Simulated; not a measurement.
# B2Pr2Pd6, a composed functional: a self-consistent calculation at fixed positions

Program: an electronic-structure code (development build), plane waves with its own PAW datasets. The cell is strained, with displaced atoms. It was generated, and needn't be a real material.

## Input

Lengths are in Å, energies in eV and positions fractional. Keys for the starting density, mixing and convergence are left out.

```yaml
crystal:
  lattice:
    - [8.464954, -0.120089, 0.021094]
    - [-0.060045, 4.280748, 0.029871]
    - [0.010547, 0.029871, 4.272495]
  atoms:
    - { symbol: B, position: [0.26998, 0.494457, 0.491678] }
    - { symbol: B, position: [0.7534, 0.523303, 0.50188] }
    - { symbol: Pr, position: [0.006805, 0.0232, 0.025561] }
    - { symbol: Pr, position: [0.495724, 0.002737, 0.047476] }
    - { symbol: Pd, position: [0.00406, 0.51305, 0.49231] }
    - { symbol: Pd, position: [0.491373, 0.544287, 0.463739] }
    - { symbol: Pd, position: [0.259058, 0.994802, 0.494479] }
    - { symbol: Pd, position: [0.715506, 0.996488, 0.506986] }
    - { symbol: Pd, position: [0.260021, 0.495183, 0.026927] }
    - { symbol: Pd, position: [0.767633, 0.534987, 0.012216] }
kpoints:
  mp_grid: { grid: [2, 4, 4], shift: [0.0, 0.5, 0.5] }
magnetization:
  spin_polarized: false
scf:
  occupations: { method: fermi_dirac }
  lower_state_search: "off"
hamiltonian:
  pseudopotentials: { kind: paw }
  xc: { exchange: b88, correlation: pbe }
basis:
  ecutwfc: 420
```

## Result

- Free energy: -56179.5891 eV per cell, -5617.9589 eV per atom (its zero depends on the PAW datasets)
- Energy extrapolated to zero smearing: -56179.1088 eV per cell
- Valence electrons: 140
- k-points at the start of the run: 16
- Spin: not polarised

Electrons near each atom are the smooth valence density's integral over a sphere (radii in Å: B 1.15, Pr 1.40, Pd 1.40). The spheres may overlap, only waves up to 11 Å⁻¹ are summed, and the values aren't ionic charges.

| Atom | Electrons |
|---|---|
| B 1 | 3.44 |
| B 2 | 3.11 |
| Pr 3 | 10.50 |
| Pr 4 | 10.65 |
| Pd 5 | 17.50 |
| Pd 6 | 17.82 |
| Pd 7 | 17.61 |
| Pd 8 | 17.57 |
| Pd 9 | 17.63 |
| Pd 10 | 17.54 |

Long-wave Fourier components of the smooth valence density, as its integral over the cell times exp(-iG·r), in electrons:

| h k l | d, Å | Re | Im |
|---|---|---|---|
| 1 0 0 | 8.462 | -4.08 | -2.56 |
| 0 1 0 | 4.279 | -15.4 | 7.52 |
| 0 0 1 | 4.272 | -16.6 | -11.2 |
| 2 0 0 | 4.231 | -14.5 | 1.73 |
| 1 -1 0 | 3.863 | -1.39 | 3.96 |
| 1 0 1 | 3.822 | 1.68 | 4.33 |
| 1 0 -1 | 3.806 | 7.14 | -2.42 |
| 1 1 0 | 3.776 | -8.13 | -2.66 |
| 2 -1 0 | 3.052 | -7.62 | -9.26 |
| 0 1 1 | 3.045 | -9.34 | -0.05 |
| 2 0 1 | 3.014 | -9.00 | 3.41 |
| 0 1 -1 | 3.002 | -10.9 | -7.12 |
| 2 0 -1 | 2.998 | -11.0 | 9.25 |
| 2 1 0 | 2.967 | -9.34 | -8.36 |

This state isn't known to be the ground state.
